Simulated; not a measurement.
# Ag2Ga2BrBe, PBE0: a self-consistent calculation at fixed positions

Program: an electronic-structure code (development build), plane waves with its own PAW datasets. The cell is a crystal's, with a point defect. It was generated, and needn't be a real material.

## Input

Lengths are in Å, energies in eV and positions fractional. Keys for the starting density, mixing and convergence are left out.

```yaml
crystal:
  lattice:
    - [4.01279, -0.067181, -0.07963]
    - [-0.067181, 3.829538, -0.059502]
    - [-0.144592, -0.108043, 7.090864]
  atoms:
    - { symbol: Ag, position: [0.000553, 0.516127, 0.197349] }
    - { symbol: Ag, position: [0.494154, 0.003298, 0.800218] }
    - { symbol: Ga, position: [0.004747, 0.00637, 0.000977] }
    - { symbol: Ga, position: [0.499403, 0.48808, 0.996537] }
    - { symbol: Br, position: [0.999975, 0.492942, 0.64488] }
    - { symbol: Be, position: [0.49902, 0.996941, 0.346674] }
kpoints:
  mp_grid: { grid: [3, 3, 2], shift: [0, 0, 0] }
magnetization:
  spin_polarized: false
scf:
  occupations: { method: fermi_dirac }
hamiltonian:
  pseudopotentials: { kind: paw }
  xc: pbe0
basis:
  ecutwfc: 420
```

## Result

The hybrid ran on the mesh above. Its free energy and density were then corrected to a 5×5×3 mesh, by adding the change that a PBE run showed between the two meshes.

- Free energy: -25626.7024 eV per cell, -4271.1171 eV per atom (its zero depends on the PAW datasets)
- Valence electrons: 73
- k-points at the start of the run: 10
- Spin: not polarised

Electrons near each atom are the smooth valence density's integral over a sphere (radii in Å: Ag 1.40, Ga 1.40, Br 1.40, Be 1.31). The spheres may overlap, only waves up to 11 Å⁻¹ are summed, and the values aren't ionic charges.

| Atom | Electrons |
|---|---|
| Ag 1 | 18.39 |
| Ag 2 | 18.39 |
| Ga 3 | 12.45 |
| Ga 4 | 12.46 |
| Br 5 | 6.07 |
| Be 6 | 1.12 |

Long-wave Fourier components of the smooth valence density, as its integral over the cell times exp(-iG·r), in electrons:

| h k l | d, Å | Re | Im |
|---|---|---|---|
| 0 0 1 | 7.084 | 30.6 | 3.70 |
| 1 0 0 | 4.008 | 3.47 | -0.95 |
| 0 1 0 | 3.826 | -3.23 | -0.16 |
| 1 0 -1 | 3.552 | -2.19 | 22.9 |
| 0 0 2 | 3.542 | -3.76 | -3.01 |
| 1 0 1 | 3.429 | -1.29 | -23.5 |
| 0 1 -1 | 3.412 | -0.03 | -23.0 |
| 0 1 1 | 3.323 | 3.40 | 21.4 |
| 1 -1 0 | 2.818 | -9.19 | -2.30 |
| 1 1 0 | 2.720 | -8.73 | 0.98 |
| 1 0 -2 | 2.710 | -0.43 | 17.2 |
| 0 1 -2 | 2.642 | -0.62 | -17.3 |
| 1 -1 -1 | 2.623 | 11.3 | 0.33 |
| 1 -1 1 | 2.613 | 10.3 | -2.60 |

This state isn't known to be the ground state.
